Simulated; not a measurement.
# Pt2Sb2, HSE06 with spin-orbit coupling: a self-consistent calculation at fixed positions

Program: an electronic-structure code (development build), plane waves with its own PAW datasets. The cell matches entry 1010041 of the Crystallography Open Database, at 1.033 times its volume per atom.

## Input

Lengths are in Å, energies in eV and positions fractional. Keys for the starting density, mixing and convergence are left out.

```yaml
crystal:
  lattice:
    - [2.08718, 3.615097, 0.0]
    - [-2.08718, 3.615097, 0.0]
    - [0.0, 0.0, 5.530774]
  atoms:
    - { symbol: Pt, position: [0.0, 0.0, 0.0] }
    - { symbol: Pt, position: [0.0, 0.0, 0.5] }
    - { symbol: Sb, position: [0.3333, 0.3334, 0.25] }
    - { symbol: Sb, position: [0.6666, 0.6667, 0.75] }
kpoints:
  mp_grid: { grid: [3, 3, 2], shift: [0, 0, 0] }
magnetization:
  noncollinear: true
  spin_orbit: true
scf:
  occupations: { method: fermi_dirac }
hamiltonian:
  pseudopotentials: { kind: paw_fr }
  xc: hse06
basis:
  ecutwfc: 420
```

## Result

The hybrid ran on the mesh above. Its free energy and density were then corrected to a 5×5×3 mesh, by adding the change that a PBE run showed between the two meshes.

- Free energy: -38049.1376 eV per cell, -9512.2844 eV per atom (its zero depends on the PAW datasets)
- Valence electrons: 66
- k-points at the start of the run: 8
- Spin: spinor wavefunctions, with every site's spin moment under 0.01 μB

Electrons near each atom are the smooth valence density's integral over a sphere (radii in Å: Pt 1.40, Sb 1.40). The spheres may overlap, only waves up to 11 Å⁻¹ are summed, and the values aren't ionic charges.

| Atom | Electrons |
|---|---|
| Pt 1 | 17.14 |
| Pt 2 | 17.14 |
| Sb 3 | 13.11 |
| Sb 4 | 13.11 |

Long-wave Fourier components of the smooth valence density, as its integral over the cell times exp(-iG·r), in electrons:

| h k l | d, Å | Re | Im |
|---|---|---|---|
| 0 1 0 | 3.615 | 15.1 | 0.00 |
| 1 0 0 | 3.615 | 15.1 | 0.00 |
| 1 1 0 | 3.615 | 15.1 | 0.00 |
| 0 1 1 | 3.026 | -15.4 | 0.00 |
| 0 1 -1 | 3.026 | 15.4 | 0.00 |
| 1 0 1 | 3.026 | -15.4 | 0.00 |
| 1 0 -1 | 3.026 | 15.4 | 0.00 |
| 1 1 1 | 3.026 | 15.4 | 0.00 |
| 1 1 -1 | 3.026 | -15.4 | 0.00 |
| 0 0 2 | 2.765 | 3.69 | 0.00 |
| 0 1 2 | 2.196 | 21.4 | 0.00 |
| 0 1 -2 | 2.196 | 21.4 | 0.00 |
| 1 0 2 | 2.196 | 21.4 | 0.00 |
| 1 0 -2 | 2.196 | 21.4 | 0.00 |

This state isn't known to be the ground state.
